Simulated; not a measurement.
# Sr3Se2O8, a composed functional: a self-consistent calculation at fixed positions

Program: an electronic-structure code (development build), plane waves with its own PAW datasets. The cell is a known structure type with other elements put in, at an estimated volume. It was generated, and needn't be a real material.

## Input

Lengths are in Å, energies in eV and positions fractional. Keys for the starting density, mixing and convergence are left out.

```yaml
crystal:
  lattice:
    - [0.0, 5.898932, 0.0]
    - [5.250694, -2.949466, 0.0]
    - [-1.771017, 2.949466, -6.844312]
  atoms:
    - { symbol: Sr, position: [0.0, 0.0, 0.0] }
    - { symbol: Sr, position: [0.7997, 0.1992, 0.5998] }
    - { symbol: Sr, position: [0.2003, 0.8008, 0.4002] }
    - { symbol: Se, position: [0.5926, 0.4032, 0.218] }
    - { symbol: Se, position: [0.4074, 0.5968, 0.782] }
    - { symbol: O, position: [0.734, 0.761, 0.293] }
    - { symbol: O, position: [0.266, 0.239, 0.707] }
    - { symbol: O, position: [0.674, 0.306, 0.958] }
    - { symbol: O, position: [0.326, 0.694, 0.042] }
    - { symbol: O, position: [0.7867, 0.7296, 0.6942] }
    - { symbol: O, position: [0.7513, 0.2704, 0.3058] }
    - { symbol: O, position: [0.2133, 0.2704, 0.3058] }
    - { symbol: O, position: [0.2487, 0.7296, 0.6942] }
kpoints:
  mp_grid: { grid: [4, 4, 3], shift: [0.5, 0.0, 0.0] }
magnetization:
  spin_polarized: false
scf:
  occupations: { method: fermi_dirac }
  lower_state_search: "off"
hamiltonian:
  pseudopotentials: { kind: paw }
  xc:
    exchange: { pbe: { weight: 1.0, kappa: 1.078, mu: 0.1356 } }
    correlation: lyp
basis:
  ecutwfc: 420
```

## Result

- Free energy: -25828.0309 eV per cell, -1986.7716 eV per atom (its zero depends on the PAW datasets)
- Energy extrapolated to zero smearing: -25827.9556 eV per cell
- Valence electrons: 110
- k-points at the start of the run: 24
- Spin: not polarised

Electrons near each atom are the smooth valence density's integral over a sphere (radii in Å: Sr 1.40, Se 1.40, O 0.95). The spheres may overlap, only waves up to 11 Å⁻¹ are summed, and the values aren't ionic charges.

| Atom | Electrons |
|---|---|
| Sr 1 | 7.97 |
| Sr 2 | 7.99 |
| Sr 3 | 7.99 |
| Se 4 | 16.01 |
| Se 5 | 16.01 |
| O 6 | 5.62 |
| O 7 | 5.62 |
| O 8 | 5.64 |
| O 9 | 5.64 |
| O 10 | 5.58 |
| O 11 | 5.58 |
| O 12 | 5.58 |
| O 13 | 5.58 |

Long-wave Fourier components of the smooth valence density, as its integral over the cell times exp(-iG·r), in electrons:

| h k l | d, Å | Re | Im |
|---|---|---|---|
| 0 0 1 | 6.844 | 0.81 | 0.00 |
| 0 1 0 | 5.083 | -16.2 | 0.00 |
| 1 0 0 | 4.991 | -14.3 | 0.00 |
| 1 -1 1 | 4.991 | -14.3 | 0.00 |
| 0 1 -1 | 4.681 | 10.5 | 0.00 |
| 1 0 1 | 4.596 | 8.23 | 0.00 |
| 1 -1 0 | 4.596 | 8.23 | 0.00 |
| 0 1 1 | 3.665 | -17.1 | 0.00 |
| 1 0 -1 | 3.636 | -19.8 | 0.00 |
| 1 -1 2 | 3.636 | -19.8 | 0.00 |
| 0 0 2 | 3.422 | -27.1 | 0.00 |
| 0 1 -2 | 3.240 | 23.4 | 0.00 |
| 1 0 2 | 3.207 | 22.7 | 0.00 |
| 1 -1 -1 | 3.207 | 22.7 | 0.00 |

This state isn't known to be the ground state.
